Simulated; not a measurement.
# VRh2Sn, PBEsol with spin-orbit coupling: a self-consistent calculation at fixed positions

Program: an electronic-structure code (development build), plane waves with its own PAW datasets. The cell matches entry 1522973 of the Crystallography Open Database, at 0.975 times its volume per atom.

## Input

Lengths are in Å, energies in eV and positions fractional. Keys for the starting density, mixing and convergence are left out.

```yaml
crystal:
  lattice:
    - [0.0, 3.069899, 3.069899]
    - [3.069899, 0.0, 3.069899]
    - [3.069899, 3.069899, 0.0]
  atoms:
    - { symbol: V, position: [0.5, 0.5, 0.5] }
    - { symbol: Rh, position: [0.25, 0.25, 0.25] }
    - { symbol: Rh, position: [0.75, 0.75, 0.75] }
    - { symbol: Sn, position: [0.0, 0.0, 0.0] }
kpoints:
  mp_grid: { grid: [5, 5, 5], shift: [0.0, 0.0, 0.0] }
magnetization:
  noncollinear: true
  spin_orbit: true
scf:
  occupations: { method: fermi_dirac }
hamiltonian:
  pseudopotentials: { kind: paw_fr }
  xc: pbesol
basis:
  ecutwfc: 420
```

## Result

- Free energy: -21519.4180 eV per cell, -5379.8545 eV per atom (its zero depends on the PAW datasets)
- Energy extrapolated to zero smearing: -21519.2935 eV per cell
- Valence electrons: 61
- k-points at the start of the run: 10
- Spin: spinor wavefunctions, with every site's spin moment under 0.01 μB

Electrons near each atom are the smooth valence density's integral over a sphere (radii in Å: V 1.40, Rh 1.40, Sn 1.40). The spheres may overlap, only waves up to 11 Å⁻¹ are summed, and the values aren't ionic charges.

| Atom | Electrons |
|---|---|
| V 1 | 12.32 |
| Rh 2 | 16.55 |
| Rh 3 | 16.55 |
| Sn 4 | 12.70 |

Long-wave Fourier components of the smooth valence density, as the integral over the cell of the density times exp(-iG·r), in electrons:

| h k l | d, Å | Re | Im |
|---|---|---|---|
| 0 1 1 | 3.070 | -5.12 | 0.00 |
| 1 0 1 | 3.070 | -5.12 | 0.00 |
| 1 1 0 | 3.070 | -5.12 | 0.00 |
| 1 2 1 | 2.171 | 27.0 | 0.00 |
| 2 1 1 | 2.171 | 27.0 | 0.00 |
| 0 1 -1 | 2.171 | 27.0 | 0.00 |
| 1 0 -1 | 2.171 | 27.0 | 0.00 |
| 1 1 2 | 2.171 | 27.0 | 0.00 |
| 1 -1 0 | 2.171 | 27.0 | 0.00 |
| 0 1 2 | 1.851 | -0.47 | 0.00 |
| 0 2 1 | 1.851 | -0.47 | 0.00 |
| 1 0 2 | 1.851 | -0.47 | 0.00 |
| 1 1 -1 | 1.851 | -0.47 | 0.00 |
| 1 2 0 | 1.851 | -0.47 | 0.00 |

A later search on this cell and these settings reached a lower state, so the state above isn't the ground state.
